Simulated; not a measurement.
# O10P2Na2Ge2, r2SCAN: a self-consistent calculation at fixed positions

Program: an electronic-structure code (development build), plane waves with its own PAW datasets. The cell is a known structure type with other elements put in, at an estimated volume. It was generated, and needn't be a real material.

## Input

Lengths are in Å, energies in eV and positions fractional. Keys for the starting density, mixing and convergence are left out.

```yaml
crystal:
  lattice:
    - [3.250511, 4.300922, 0.0]
    - [3.250511, -4.300922, 0.0]
    - [2.912985, 0.0, -6.347872]
  atoms:
    - { symbol: O, position: [0.0771, 0.9229, 0.25] }
    - { symbol: O, position: [0.9229, 0.0771, 0.75] }
    - { symbol: O, position: [0.6288, 0.7574, 0.578] }
    - { symbol: O, position: [0.2426, 0.3712, 0.922] }
    - { symbol: O, position: [0.3712, 0.2426, 0.422] }
    - { symbol: O, position: [0.7574, 0.6288, 0.078] }
    - { symbol: P, position: [0.0, 0.0, 0.0] }
    - { symbol: P, position: [0.0, 0.0, 0.5] }
    - { symbol: Na, position: [0.3322, 0.6678, 0.25] }
    - { symbol: Na, position: [0.6678, 0.3322, 0.75] }
    - { symbol: Ge, position: [0.3137, 0.6863, 0.75] }
    - { symbol: Ge, position: [0.6863, 0.3137, 0.25] }
    - { symbol: O, position: [0.3108, 0.9072, 0.8845] }
    - { symbol: O, position: [0.0928, 0.6892, 0.6155] }
    - { symbol: O, position: [0.6892, 0.0928, 0.1155] }
    - { symbol: O, position: [0.9072, 0.3108, 0.3845] }
kpoints:
  mp_grid: { grid: [4, 4, 3], shift: [0.0, 0.0, 0.0] }
magnetization:
  spin_polarized: false
scf:
  occupations: { method: tetrahedron }
  lower_state_search: "off"
hamiltonian:
  pseudopotentials: { kind: paw }
  xc: r2scan
basis:
  ecutwfc: 500
```

## Result

- Free energy: -18787.2832 eV per cell, -1174.2052 eV per atom (its zero depends on the PAW datasets)
- Valence electrons: 116
- k-points at the start of the run: 17
- Spin: not polarised

Electrons near each atom are the smooth valence density's integral over a sphere (radii in Å: O 0.95, P 1.39, Na 1.40, Ge 1.40). The spheres may overlap, only waves up to 11 Å⁻¹ are summed, and the values aren't ionic charges.

| Atom | Electrons |
|---|---|
| O 1 | 5.70 |
| O 2 | 5.70 |
| O 3 | 5.83 |
| O 4 | 5.83 |
| O 5 | 5.83 |
| O 6 | 5.83 |
| P 7 | 5.52 |
| P 8 | 5.52 |
| Na 9 | 8.48 |
| Na 10 | 8.48 |
| Ge 11 | 15.77 |
| Ge 12 | 15.77 |
| O 13 | 5.83 |
| O 14 | 5.83 |
| O 15 | 5.83 |
| O 16 | 5.83 |

Long-wave Fourier components of the smooth valence density, as its integral over the cell times exp(-iG·r), in electrons:

| h k l | d, Å | Re | Im |
|---|---|---|---|
| 0 1 0 | 4.870 | -3.15 | 0.00 |
| 1 0 0 | 4.870 | -3.15 | 0.00 |
| 0 1 1 | 4.728 | -11.8 | 0.00 |
| 1 0 1 | 4.728 | 11.8 | 0.00 |
| 1 -1 0 | 4.301 | -14.8 | 0.00 |
| 1 -1 1 | 3.561 | -9.80 | 0.00 |
| 1 -1 -1 | 3.561 | 9.80 | 0.00 |
| 0 1 -1 | 3.348 | 14.9 | 0.00 |
| 1 0 -1 | 3.348 | -14.9 | 0.00 |
| 0 1 2 | 3.212 | 23.4 | 0.00 |
| 1 0 2 | 3.212 | 23.4 | 0.00 |
| 0 0 2 | 3.174 | -26.8 | 0.00 |
| 1 1 0 | 2.954 | 33.5 | 0.00 |
| 1 1 2 | 2.830 | -37.2 | 0.00 |

This state isn't known to be the ground state.
